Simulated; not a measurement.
# O4Bi2IYb, PBE: a self-consistent calculation at fixed positions

Program: an electronic-structure code (development build), plane waves with its own PAW datasets. The cell is a known structure type with other elements put in, then strained and with its atoms displaced. It was generated, and needn't be a real material.

## Input

Lengths are in Å, energies in eV and positions fractional. Keys for the starting density, mixing and convergence are left out.

```yaml
crystal:
  lattice:
    - [3.88797, -0.006531, 0.018995]
    - [-0.006531, 4.049299, 0.02801]
    - [0.046658, 0.0688, 9.610939]
  atoms:
    - { symbol: O, position: [0.021485, 0.485267, 0.147277] }
    - { symbol: O, position: [0.48536, 0.008823, 0.140655] }
    - { symbol: O, position: [0.997543, 0.456253, 0.865194] }
    - { symbol: O, position: [0.497732, 0.035875, 0.854594] }
    - { symbol: Bi, position: [0.501772, 0.503092, 0.258197] }
    - { symbol: Bi, position: [0.485058, 0.487973, 0.747853] }
    - { symbol: I, position: [0.01675, 0.018518, 0.499089] }
    - { symbol: Yb, position: [0.026565, 0.008361, 0.014214] }
kpoints:
  mp_grid: { grid: [5, 5, 2], shift: [0.5, 0.0, 0.0] }
magnetization:
  spin_polarized: false
scf:
  occupations: { method: fermi_dirac }
  lower_state_search: "off"
hamiltonian:
  pseudopotentials: { kind: paw }
  xc: pbe
basis:
  ecutwfc: 420
```

## Result

- Free energy: -48373.9450 eV per cell, -6046.7431 eV per atom (its zero depends on the PAW datasets)
- Energy extrapolated to zero smearing: -48373.8053 eV per cell
- Valence electrons: 95
- k-points at the start of the run: 26
- Spin: not polarised

Electrons near each atom are the smooth valence density's integral over a sphere (radii in Å: O 0.95, Bi 1.40, I 1.40, Yb 1.40). The spheres may overlap, only waves up to 11 Å⁻¹ are summed, and the values aren't ionic charges.

| Atom | Electrons |
|---|---|
| O 1 | 5.69 |
| O 2 | 5.68 |
| O 3 | 5.65 |
| O 4 | 5.66 |
| Bi 5 | 12.69 |
| Bi 6 | 12.75 |
| I 7 | 15.11 |
| Yb 8 | 22.04 |

Long-wave Fourier components of the smooth valence density, as its integral over the cell times exp(-iG·r), in electrons:

| h k l | d, Å | Re | Im |
|---|---|---|---|
| 0 0 1 | 9.610 | 20.5 | -2.26 |
| 0 0 2 | 4.805 | 6.52 | -2.44 |
| 0 1 0 | 4.049 | 11.4 | -6.35 |
| 1 0 0 | 3.888 | 11.0 | -6.33 |
| 0 1 1 | 3.750 | 9.15 | -2.96 |
| 0 1 -1 | 3.713 | 4.94 | -0.34 |
| 1 0 1 | 3.616 | 6.69 | -4.41 |
| 1 0 -1 | 3.592 | 7.09 | -0.48 |
| 0 0 3 | 3.203 | -9.39 | -4.20 |
| 0 1 2 | 3.118 | 44.3 | -4.69 |
| 0 1 -2 | 3.075 | 40.9 | 2.51 |
| 1 0 2 | 3.037 | 40.7 | -6.00 |
| 1 0 -2 | 3.008 | 43.4 | 0.26 |
| 1 -1 0 | 2.809 | 22.8 | -1.05 |

This state isn't known to be the ground state.
